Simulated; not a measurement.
# CuCd, HSE06: a self-consistent calculation at fixed positions

Program: an electronic-structure code (development build), plane waves with its own PAW datasets. The cell is a known structure type with other elements put in, then strained and with its atoms displaced. It was generated, and needn't be a real material.

## Input

Lengths are in Å, energies in eV and positions fractional. Keys for the starting density, mixing and convergence are left out.

```yaml
crystal:
  lattice:
    - [3.145074, -0.051828, -0.009011]
    - [-0.051828, 3.164054, -0.027396]
    - [-0.009011, -0.027396, 3.243827]
  atoms:
    - { symbol: Cu, position: [0.031559, 0.98791, 0.005515], spin: 1.0 }
    - { symbol: Cd, position: [0.512038, 0.493135, 0.515614] }
kpoints:
  mp_grid: { grid: [3, 3, 3], shift: [0, 0, 0] }
magnetization:
  spin_polarized: true
scf:
  occupations: { method: fermi_dirac, width: 0.0272 }
  lower_state_search: full
hamiltonian:
  pseudopotentials: { kind: paw }
  xc: hse06
basis:
  ecutwfc: 420
```

## Result

The hybrid ran on the mesh above. Its free energy and density were then corrected to a 6×6×6 mesh, by adding the change that a PBE run showed between the two meshes.

- Free energy: -14882.2947 eV per cell, -7441.1473 eV per atom (its zero depends on the PAW datasets)
- Valence electrons: 39
- Spin: collinear
- Total spin moment of the cell: about 0.0 μB

Electrons near each atom are the smooth valence density's integral over a sphere (radii in Å: Cu 1.40, Cd 1.40). The spheres may overlap, only waves up to 11 Å⁻¹ are summed, and the values aren't ionic charges. The spin moments are the program's own, from other spheres that don't overlap.

| Atom | Electrons | Spin moment, μB |
|---|---|---|
| Cu 1 | 18.51 | 0.04 |
| Cd 2 | 18.84 | 0.03 |

Long-wave Fourier components of the smooth valence density, as its integral over the cell times exp(-iG·r), in electrons:

| h k l | d, Å | Re | Im |
|---|---|---|---|
| 0 0 1 | 3.243 | 1.03 | 0.87 |
| 0 1 0 | 3.162 | 1.00 | 0.54 |
| 1 0 0 | 3.144 | 0.79 | -1.90 |
| 0 1 -1 | 2.284 | 23.1 | 2.89 |
| 1 -1 0 | 2.267 | 22.6 | -4.65 |
| 1 0 -1 | 2.264 | 22.9 | -1.80 |
| 1 0 1 | 2.251 | 22.5 | -4.70 |
| 0 1 1 | 2.245 | 22.9 | -0.06 |
| 1 1 0 | 2.194 | 22.4 | -1.83 |
| 1 -1 1 | 1.865 | 2.06 | -1.47 |
| 1 -1 -1 | 1.851 | 2.08 | -2.38 |
| 1 1 -1 | 1.831 | 2.39 | -1.47 |
| 1 1 1 | 1.804 | 2.39 | -0.59 |
| 0 0 2 | 1.622 | 16.1 | -1.98 |

This state isn't known to be the ground state.
